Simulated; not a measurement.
# Rb4Ga6, a composed functional: a self-consistent calculation at fixed positions

Program: an electronic-structure code (development build), plane waves with its own PAW datasets. The cell is a known structure type with other elements put in, at an estimated volume. It was generated, and needn't be a real material.

## Input

Lengths are in Å, energies in eV and positions fractional. Keys for the starting density, mixing and convergence are left out.

```yaml
crystal:
  lattice:
    - [-4.775557, 0.0, 4.462998]
    - [4.775557, 0.0, 4.462998]
    - [0.0, 7.246305, 4.462998]
  atoms:
    - { symbol: Rb, position: [0.718, 0.282, 0.0] }
    - { symbol: Rb, position: [0.282, 0.718, 0.0] }
    - { symbol: Rb, position: [0.75, 0.25, 0.5] }
    - { symbol: Rb, position: [0.25, 0.75, 0.5] }
    - { symbol: Ga, position: [0.1333, 0.1333, 0.147] }
    - { symbol: Ga, position: [0.2803, 0.2803, 0.853] }
    - { symbol: Ga, position: [0.8667, 0.8667, 0.853] }
    - { symbol: Ga, position: [0.7197, 0.7197, 0.147] }
    - { symbol: Ga, position: [0.8519, 0.8519, 0.2962] }
    - { symbol: Ga, position: [0.1481, 0.1481, 0.7038] }
kpoints:
  mp_grid: { grid: [3, 3, 3], shift: [0.0, 0.0, 0.5] }
magnetization:
  spin_polarized: false
scf:
  occupations: { method: fermi_dirac }
  lower_state_search: "off"
hamiltonian:
  pseudopotentials: { kind: paw }
  xc: { exchange: pbe, correlation: pbe }
basis:
  ecutwfc: 420
```

## Result

- Free energy: -35762.6726 eV per cell, -3576.2673 eV per atom (its zero depends on the PAW datasets)
- Energy extrapolated to zero smearing: -35762.5687 eV per cell
- Valence electrons: 114
- k-points at the start of the run: 8
- Spin: not polarised

Electrons near each atom are the smooth valence density's integral over a sphere (radii in Å: Rb 1.40, Ga 1.40). The spheres may overlap, only waves up to 11 Å⁻¹ are summed, and the values aren't ionic charges.

| Atom | Electrons |
|---|---|
| Rb 1 | 7.48 |
| Rb 2 | 7.48 |
| Rb 3 | 7.49 |
| Rb 4 | 7.49 |
| Ga 5 | 12.43 |
| Ga 6 | 12.43 |
| Ga 7 | 12.43 |
| Ga 8 | 12.43 |
| Ga 9 | 12.42 |
| Ga 10 | 12.42 |

Long-wave Fourier components of the smooth valence density, as the integral over the cell of the density times exp(-iG·r), in electrons:

| h k l | d, Å | Re | Im |
|---|---|---|---|
| 0 0 1 | 7.246 | 22.3 | 0.00 |
| 0 1 0 | 5.947 | 22.4 | 0.00 |
| 0 1 1 | 5.947 | 22.4 | 0.00 |
| 1 0 0 | 5.947 | 22.4 | 0.00 |
| 1 0 1 | 5.947 | 22.4 | 0.00 |
| 1 -1 0 | 4.776 | 42.2 | 0.00 |
| 1 1 1 | 4.463 | -15.6 | 0.00 |
| 1 -1 1 | 3.987 | 19.9 | 0.00 |
| 1 -1 -1 | 3.987 | 19.9 | 0.00 |
| 0 1 2 | 3.882 | -19.6 | 0.00 |
| 0 1 -1 | 3.882 | -19.6 | 0.00 |
| 1 0 2 | 3.882 | -19.6 | 0.00 |
| 1 0 -1 | 3.882 | -19.6 | 0.00 |
| 1 1 0 | 3.800 | -5.52 | 0.00 |

This state isn't known to be the ground state.
